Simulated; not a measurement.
# Tm2, PBE +U: a self-consistent calculation at fixed positions

Program: an electronic-structure code (development build), plane waves with its own PAW datasets. The cell is a known structure type with other elements put in, at an estimated volume. It was generated, and needn't be a real material.

## Input

Lengths are in Å, energies in eV and positions fractional. Keys for the starting density, mixing and convergence are left out.

```yaml
crystal:
  lattice:
    - [3.426386, 0.0, 0.0]
    - [-1.713193, 2.96734, 0.0]
    - [0.0, 0.0, 5.417515]
  atoms:
    - { symbol: Tm, position: [0.33333, 0.66667, 0.25] }
    - { symbol: Tm, position: [0.66666, 0.33333, 0.75] }
kpoints:
  mp_grid: { grid: [6, 6, 4], shift: [0.0, 0.0, 0.0] }
magnetization:
  spin_polarized: false
scf:
  occupations: { method: fermi_dirac }
hamiltonian:
  pseudopotentials: { kind: paw }
  xc: pbe
  hubbard:
    projectors: all-electron-ortho-atomic
    sites: [{ species: Tm, l: f, u_eff: 4.18 }]
basis:
  ecutwfc: 420
```

## Result

- Free energy: -25819.0363 eV per cell, -12909.5181 eV per atom (its zero depends on the PAW datasets)
- Energy extrapolated to zero smearing: -25818.8933 eV per cell
- Valence electrons: 46
- k-points at the start of the run: 76 (the crystal's symmetry wasn't imposed)
- Spin: not polarised

Electrons near each atom are the smooth valence density's integral over a sphere (radii in Å: Tm 1.40). The spheres may overlap, only waves up to 11 Å⁻¹ are summed, and the values aren't ionic charges.

| Atom | Electrons |
|---|---|
| Tm 1 | 20.98 |
| Tm 2 | 20.98 |

Eigenvalues of the Hubbard occupation matrices (for one spin):

- Tm 1 4f: 0.41 0.99 0.99 0.99 1.00 1.00 1.00
- Tm 2 4f: 0.41 0.99 0.99 0.99 1.00 1.00 1.00

Long-wave Fourier components of the smooth valence density, as its integral over the cell times exp(-iG·r), in electrons:

| h k l | d, Å | Re | Im |
|---|---|---|---|
| 0 1 0 | 2.967 | -15.6 | 0.00 |
| 1 0 0 | 2.967 | -15.6 | 0.00 |
| 1 -1 0 | 2.967 | -15.6 | 0.00 |
| 0 0 2 | 2.709 | -29.6 | 0.00 |
| 0 1 1 | 2.603 | 25.1 | 0.00 |
| 0 1 -1 | 2.603 | -25.0 | 0.00 |
| 1 0 1 | 2.603 | -25.0 | 0.00 |
| 1 0 -1 | 2.603 | 25.1 | 0.00 |
| 1 -1 1 | 2.603 | 25.1 | 0.00 |
| 1 -1 -1 | 2.603 | -25.0 | 0.00 |
| 0 1 2 | 2.001 | 11.7 | 0.00 |
| 0 1 -2 | 2.001 | 11.7 | 0.00 |
| 1 0 2 | 2.001 | 11.7 | 0.00 |
| 1 0 -2 | 2.001 | 11.7 | 0.00 |

This state isn't known to be the ground state.
